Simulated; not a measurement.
# Mn2Pd4Sb2, PBE: a self-consistent calculation at fixed positions

Program: an electronic-structure code (development build), plane waves with its own PAW datasets. The cell is a slab in vacuum. It was generated, and needn't be a real material.

## Input

Lengths are in Å, energies in eV and positions fractional. Keys for the starting density, mixing and convergence are left out.

```yaml
crystal:
  lattice:
    - [4.675825, 0.0, 0.0]
    - [-2.495143, -3.873756, 0.0]
    - [0.0, 0.0, 18.498412]
  atoms:
    - { symbol: Mn, position: [0.120178, 0.83655, 0.083002] }
    - { symbol: Mn, position: [0.432858, 0.443524, 0.294108] }
    - { symbol: Pd, position: [0.469909, 0.547117, 0.135082] }
    - { symbol: Pd, position: [0.783649, 0.119693, 0.338918] }
    - { symbol: Pd, position: [0.794808, 0.250242, 0.01839] }
    - { symbol: Pd, position: [0.129398, 0.848939, 0.24164] }
    - { symbol: Sb, position: [0.801241, 0.160847, 0.190991] }
    - { symbol: Sb, position: [0.112788, 0.752826, 0.404627] }
kpoints:
  mp_grid: { grid: [5, 5, 1], shift: [0.0, 0.0, 0.0] }
magnetization:
  spin_polarized: false
scf:
  occupations: { method: fermi_dirac }
  lower_state_search: "off"
hamiltonian:
  pseudopotentials: { kind: paw }
  xc: pbe
basis:
  ecutwfc: 420
```

## Result

- Free energy: -48652.5436 eV per cell, -6081.5679 eV per atom (its zero depends on the PAW datasets)
- Energy extrapolated to zero smearing: -48652.1865 eV per cell
- Valence electrons: 132
- k-points at the start of the run: 13
- Spin: not polarised

Electrons near each atom are the smooth valence density's integral over a sphere (radii in Å: Mn 1.40, Pd 1.40, Sb 1.40). The spheres may overlap, only waves up to 11 Å⁻¹ are summed, and the values aren't ionic charges.

| Atom | Electrons |
|---|---|
| Mn 1 | 14.00 |
| Mn 2 | 14.14 |
| Pd 3 | 17.21 |
| Pd 4 | 17.24 |
| Pd 5 | 16.96 |
| Pd 6 | 17.28 |
| Sb 7 | 13.09 |
| Sb 8 | 12.90 |

Long-wave Fourier components of the smooth valence density, as its integral over the cell times exp(-iG·r), in electrons:

| h k l | d, Å | Re | Im |
|---|---|---|---|
| 0 0 1 | 18.498 | 22.9 | -91.9 |
| 0 0 2 | 9.249 | -20.2 | -8.54 |
| 0 0 3 | 6.166 | 16.8 | -11.6 |
| 0 0 4 | 4.625 | -3.87 | -14.4 |
| 1 -1 0 | 4.075 | -15.2 | -2.26 |
| 1 -1 1 | 3.979 | -3.89 | 1.60 |
| 1 -1 -1 | 3.979 | -3.53 | -0.46 |
| 1 0 0 | 3.931 | 11.9 | 4.30 |
| 0 1 0 | 3.874 | 5.62 | -0.33 |
| 1 0 1 | 3.845 | -3.39 | 3.60 |
| 1 0 -1 | 3.845 | 1.00 | 11.0 |
| 0 1 1 | 3.792 | -0.17 | -11.6 |
| 0 1 -1 | 3.792 | -6.68 | -3.08 |
| 1 -1 2 | 3.729 | -19.1 | -12.5 |

This state isn't known to be the ground state.
